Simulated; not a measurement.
# Mg8Tm4, a composed functional: a self-consistent calculation at fixed positions

Program: an electronic-structure code (development build), plane waves with its own PAW datasets. The cell is a known structure type with other elements put in, then strained and with its atoms displaced. It was generated, and needn't be a real material.

## Input

Lengths are in Å, energies in eV and positions fractional. Keys for the starting density, mixing and convergence are left out.

```yaml
crystal:
  lattice:
    - [6.009104, -0.002452, 0.034564]
    - [-3.006675, 5.266166, -0.011847]
    - [0.056001, 0.010168, 10.04139]
  atoms:
    - { symbol: Mg, position: [0.824524, 0.66473, 0.251519] }
    - { symbol: Mg, position: [0.165424, 0.840263, 0.75141] }
    - { symbol: Mg, position: [0.353059, 0.194733, 0.248684] }
    - { symbol: Mg, position: [0.16703, 0.336396, 0.744619] }
    - { symbol: Mg, position: [0.844084, 0.166519, 0.266341] }
    - { symbol: Mg, position: [0.6594, 0.815388, 0.772271] }
    - { symbol: Tm, position: [0.323318, 0.650088, 0.058862] }
    - { symbol: Tm, position: [0.638626, 0.312915, 0.572248] }
    - { symbol: Tm, position: [0.325995, 0.634332, 0.434462] }
    - { symbol: Tm, position: [0.669135, 0.330191, 0.945165] }
    - { symbol: Mg, position: [0.01538, 0.980042, 0.994273] }
    - { symbol: Mg, position: [0.975076, 0.998379, 0.507728] }
kpoints:
  mp_grid: { grid: [4, 4, 2], shift: [0.5, 0.0, 0.0] }
magnetization:
  spin_polarized: false
scf:
  occupations: { method: fermi_dirac }
  lower_state_search: standard
hamiltonian:
  pseudopotentials: { kind: paw }
  xc: { exchange: r2scan, correlation: pbe }
basis:
  ecutwfc: 500
```

## Result

- Free energy: -67091.2815 eV per cell, -5590.9401 eV per atom (its zero depends on the PAW datasets)
- Energy extrapolated to zero smearing: -67090.6288 eV per cell
- Valence electrons: 172
- k-points at the start of the run: 16
- Spin: not polarised

Electrons near each atom are the smooth valence density's integral over a sphere (radii in Å: Mg 1.40, Tm 1.40). The spheres may overlap, only waves up to 11 Å⁻¹ are summed, and the values aren't ionic charges.

| Atom | Electrons |
|---|---|
| Mg 1 | 8.91 |
| Mg 2 | 8.94 |
| Mg 3 | 8.91 |
| Mg 4 | 8.91 |
| Mg 5 | 8.92 |
| Mg 6 | 8.92 |
| Tm 7 | 20.76 |
| Tm 8 | 20.76 |
| Tm 9 | 20.76 |
| Tm 10 | 20.77 |
| Mg 11 | 8.92 |
| Mg 12 | 8.90 |

Long-wave Fourier components of the smooth valence density, as its integral over the cell times exp(-iG·r), in electrons:

| h k l | d, Å | Re | Im |
|---|---|---|---|
| 0 0 1 | 10.041 | 1.40 | 1.09 |
| 0 1 0 | 5.265 | -18.1 | -3.99 |
| 1 -1 0 | 5.221 | -7.99 | 1.26 |
| 1 0 0 | 5.217 | -15.4 | -2.03 |
| 0 0 2 | 5.020 | 20.9 | 1.71 |
| 0 1 1 | 4.667 | 8.49 | 8.71 |
| 0 1 -1 | 4.659 | -9.83 | 0.16 |
| 1 0 1 | 4.650 | -8.57 | -0.30 |
| 1 -1 1 | 4.649 | 9.82 | -4.91 |
| 1 -1 -1 | 4.615 | -15.6 | -2.62 |
| 1 0 -1 | 4.609 | 10.9 | 1.03 |
| 1 0 2 | 3.637 | -17.8 | 0.74 |
| 0 1 2 | 3.637 | -20.6 | -0.88 |
| 1 -1 2 | 3.635 | -23.1 | 2.37 |

This state isn't known to be the ground state.
